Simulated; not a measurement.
# UAl3, a composed functional +U: a self-consistent calculation at fixed positions

Program: an electronic-structure code (development build), plane waves with its own PAW datasets. The cell matches entry 1540344 of the Crystallography Open Database, at 1.028 times its volume per atom.

## Input

Lengths are in Å, energies in eV and positions fractional. Keys for the starting density, mixing and convergence are left out.

```yaml
crystal:
  lattice:
    - [4.29283081, 0.0, 0.0]
    - [0.0, 4.29283081, 0.0]
    - [0.0, 0.0, 4.29283081]
  atoms:
    - { symbol: U, position: [0.0, 0.0, 0.0] }
    - { symbol: Al, position: [0.0, 0.5, 0.5] }
    - { symbol: Al, position: [0.5, 0.0, 0.5] }
    - { symbol: Al, position: [0.5, 0.5, 0.0] }
kpoints:
  mp_grid: { grid: [4, 4, 4], shift: [0.5, 0.5, 0.5] }
magnetization:
  spin_polarized: false
scf:
  occupations: { method: methfessel_paxton, width: 0.026 }
hamiltonian:
  pseudopotentials: { kind: paw }
  xc:
    exchange: { pbe: { weight: 1.0, kappa: 0.92, mu: 0.1309 } }
    correlation: pbe
  hubbard:
    projectors: all-electron-ortho-atomic
    sites: [{ species: U, l: f, u_eff: 4.64 }]
basis:
  ecutwfc: 420
```

## Result

- Free energy: -15475.0485 eV per cell, -3868.7621 eV per atom (its zero depends on the PAW datasets)
- Energy extrapolated to zero smearing: -15475.0485 eV per cell
- Valence electrons: 23
- k-points at the start of the run: 32 (the crystal's symmetry wasn't imposed)
- Spin: not polarised

Electrons near each atom are the smooth valence density's integral over a sphere (radii in Å: U 1.40, Al 1.40). The spheres may overlap, only waves up to 11 Å⁻¹ are summed, and the values aren't ionic charges.

| Atom | Electrons |
|---|---|
| U 1 | 10.91 |
| Al 2 | 2.09 |
| Al 3 | 2.10 |
| Al 4 | 2.10 |

Eigenvalues of the Hubbard occupation matrices (for one spin):

- U 1 5f: 0.02 0.02 0.02 0.03 0.03 0.10 0.96

Long-wave Fourier components of the smooth valence density, as the integral over the cell of the density times exp(-iG·r), in electrons:

| h k l | d, Å | Re | Im |
|---|---|---|---|
| 0 0 1 | 4.293 | 7.19 | 0.00 |
| 0 1 0 | 4.293 | 7.19 | 0.00 |
| 1 0 0 | 4.293 | 7.15 | 0.00 |
| 0 1 1 | 3.035 | 4.85 | 0.00 |
| 0 1 -1 | 3.035 | 4.85 | 0.00 |
| 1 0 1 | 3.035 | 4.89 | 0.00 |
| 1 0 -1 | 3.035 | 4.89 | 0.00 |
| 1 1 0 | 3.035 | 4.89 | 0.00 |
| 1 -1 0 | 3.035 | 4.89 | 0.00 |
| 1 1 1 | 2.478 | 3.86 | 0.00 |
| 1 1 -1 | 2.478 | 3.86 | 0.00 |
| 1 -1 1 | 2.478 | 3.86 | 0.00 |
| 1 -1 -1 | 2.478 | 3.86 | 0.00 |
| 0 0 2 | 2.146 | 2.15 | 0.00 |

This state isn't known to be the ground state.
